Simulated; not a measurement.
# Cs2Sm2Zn2Te6, r2SCAN: a self-consistent calculation at fixed positions

Program: an electronic-structure code (development build), plane waves with its own PAW datasets. The cell is strained, with displaced atoms. It was generated, and needn't be a real material.

## Input

Lengths are in Å, energies in eV and positions fractional. Keys for the starting density, mixing and convergence are left out.

```yaml
crystal:
  lattice:
    - [4.419596, -0.032571, -0.038537]
    - [2.271038, -8.139445, -0.094358]
    - [0.102254, -0.105968, -11.636163]
  atoms:
    - { symbol: Cs, position: [0.703234, 0.49618, 0.755716] }
    - { symbol: Cs, position: [0.252397, 0.498517, 0.240109] }
    - { symbol: Sm, position: [0.98717, 0.008461, 0.99804] }
    - { symbol: Sm, position: [0.970323, 0.005744, 0.501493] }
    - { symbol: Zn, position: [0.460364, 0.071409, 0.767176] }
    - { symbol: Zn, position: [0.563855, 0.928913, 0.233654] }
    - { symbol: Te, position: [0.361306, 0.238333, 0.937125] }
    - { symbol: Te, position: [0.60488, 0.7546, 0.43419] }
    - { symbol: Te, position: [0.648827, 0.761539, 0.053213] }
    - { symbol: Te, position: [0.393233, 0.249732, 0.555793] }
    - { symbol: Te, position: [0.061799, 0.858566, 0.731855] }
    - { symbol: Te, position: [0.910378, 0.11177, 0.251263] }
kpoints:
  mp_grid: { grid: [4, 3, 2], shift: [0.0, 0.0, 0.5] }
magnetization:
  spin_polarized: false
scf:
  occupations: { method: fermi_dirac }
  lower_state_search: standard
hamiltonian:
  pseudopotentials: { kind: paw }
  xc: r2scan
basis:
  ecutwfc: 500
```

## Result

- Free energy: -76512.5122 eV per cell, -6376.0427 eV per atom (its zero depends on the PAW datasets)
- Energy extrapolated to zero smearing: -76512.3310 eV per cell
- Valence electrons: 170
- k-points at the start of the run: 12
- Spin: not polarised

Electrons near each atom are the smooth valence density's integral over a sphere (radii in Å: Cs 1.40, Sm 1.40, Zn 1.40, Te 1.40). The spheres may overlap, only waves up to 11 Å⁻¹ are summed, and the values aren't ionic charges.

| Atom | Electrons |
|---|---|
| Cs 1 | 6.70 |
| Cs 2 | 6.68 |
| Sm 3 | 13.70 |
| Sm 4 | 13.71 |
| Zn 5 | 11.22 |
| Zn 6 | 11.35 |
| Te 7 | 14.33 |
| Te 8 | 14.19 |
| Te 9 | 14.27 |
| Te 10 | 14.21 |
| Te 11 | 14.21 |
| Te 12 | 14.30 |

Long-wave Fourier components of the smooth valence density, as its integral over the cell times exp(-iG·r), in electrons:

| h k l | d, Å | Re | Im |
|---|---|---|---|
| 0 0 1 | 11.633 | 1.52 | 0.21 |
| 0 1 0 | 8.121 | 57.1 | 0.41 |
| 0 1 1 | 6.717 | 12.0 | -2.55 |
| 0 1 -1 | 6.603 | -8.31 | 0.99 |
| 0 0 2 | 5.817 | 5.70 | -0.56 |
| 0 1 2 | 4.770 | 4.73 | -3.24 |
| 0 1 -2 | 4.689 | -2.39 | -1.46 |
| 1 1 0 | 4.280 | -8.03 | 8.66 |
| 1 0 0 | 4.248 | -10.3 | 6.48 |
| 0 2 0 | 4.061 | -3.88 | -1.13 |
| 1 1 1 | 4.045 | -19.4 | -1.02 |
| 1 0 1 | 4.006 | 19.9 | -0.47 |
| 1 1 -1 | 3.989 | 4.38 | -2.09 |
| 1 0 -1 | 3.975 | -19.0 | 0.89 |

This state isn't known to be the ground state.
